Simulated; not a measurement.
# Ca2O2Cu, a composed functional: a self-consistent calculation at fixed positions

Program: an electronic-structure code (development build), plane waves with its own PAW datasets. The cell is a known structure type with other elements put in, then strained and with its atoms displaced. It was generated, and needn't be a real material.

## Input

Lengths are in Å, energies in eV and positions fractional. Keys for the starting density, mixing and convergence are left out.

```yaml
crystal:
  lattice:
    - [0.018209, 3.387247, -0.009855]
    - [4.21831, 0.023284, -0.107774]
    - [2.25659, 1.72144, -5.595403]
  atoms:
    - { symbol: Ca, position: [0.698959, 0.704966, 0.564202] }
    - { symbol: Ca, position: [0.29659, 0.265542, 0.452974] }
    - { symbol: O, position: [0.623415, 0.142147, 0.708466] }
    - { symbol: O, position: [0.340453, 0.828302, 0.293371] }
    - { symbol: Cu, position: [0.993754, 0.99618, 0.00613] }
kpoints:
  mp_grid: { grid: [6, 5, 3], shift: [0.5, 0.0, 0.5] }
magnetization:
  spin_polarized: false
scf:
  occupations: { method: fermi_dirac }
  lower_state_search: "off"
hamiltonian:
  pseudopotentials: { kind: paw }
  xc: { exchange: r2scan, correlation: pbe }
basis:
  ecutwfc: 500
```

## Result

- Free energy: -11412.1666 eV per cell, -2282.4333 eV per atom (its zero depends on the PAW datasets)
- Energy extrapolated to zero smearing: -11412.1278 eV per cell
- Valence electrons: 51
- k-points at the start of the run: 45
- Spin: not polarised

Electrons near each atom are the smooth valence density's integral over a sphere (radii in Å: Ca 1.40, O 0.95, Cu 1.40). The spheres may overlap, only waves up to 11 Å⁻¹ are summed, and the values aren't ionic charges.

| Atom | Electrons |
|---|---|
| Ca 1 | 8.88 |
| Ca 2 | 8.95 |
| O 3 | 5.73 |
| O 4 | 5.70 |
| Cu 5 | 18.09 |

Long-wave Fourier components of the smooth valence density, as its integral over the cell times exp(-iG·r), in electrons:

| h k l | d, Å | Re | Im |
|---|---|---|---|
| 0 0 1 | 5.531 | -0.62 | 0.17 |
| 0 1 1 | 4.006 | 20.8 | 0.27 |
| 0 1 0 | 3.874 | 19.1 | 0.66 |
| 1 0 1 | 3.244 | 9.08 | -0.56 |
| 1 0 0 | 3.234 | 5.48 | -0.15 |
| 0 1 2 | 2.847 | 11.4 | -1.50 |
| 0 0 2 | 2.766 | 14.7 | -1.87 |
| 0 1 -1 | 2.708 | 10.9 | 0.83 |
| 1 1 1 | 2.654 | 15.6 | -0.81 |
| 1 -1 0 | 2.626 | 15.4 | -0.73 |
| 1 0 2 | 2.501 | 24.5 | -0.06 |
| 1 0 -1 | 2.488 | 26.4 | 2.32 |
| 1 1 2 | 2.427 | 5.80 | 0.15 |
| 1 -1 -1 | 2.398 | 6.16 | 0.97 |

This state isn't known to be the ground state.
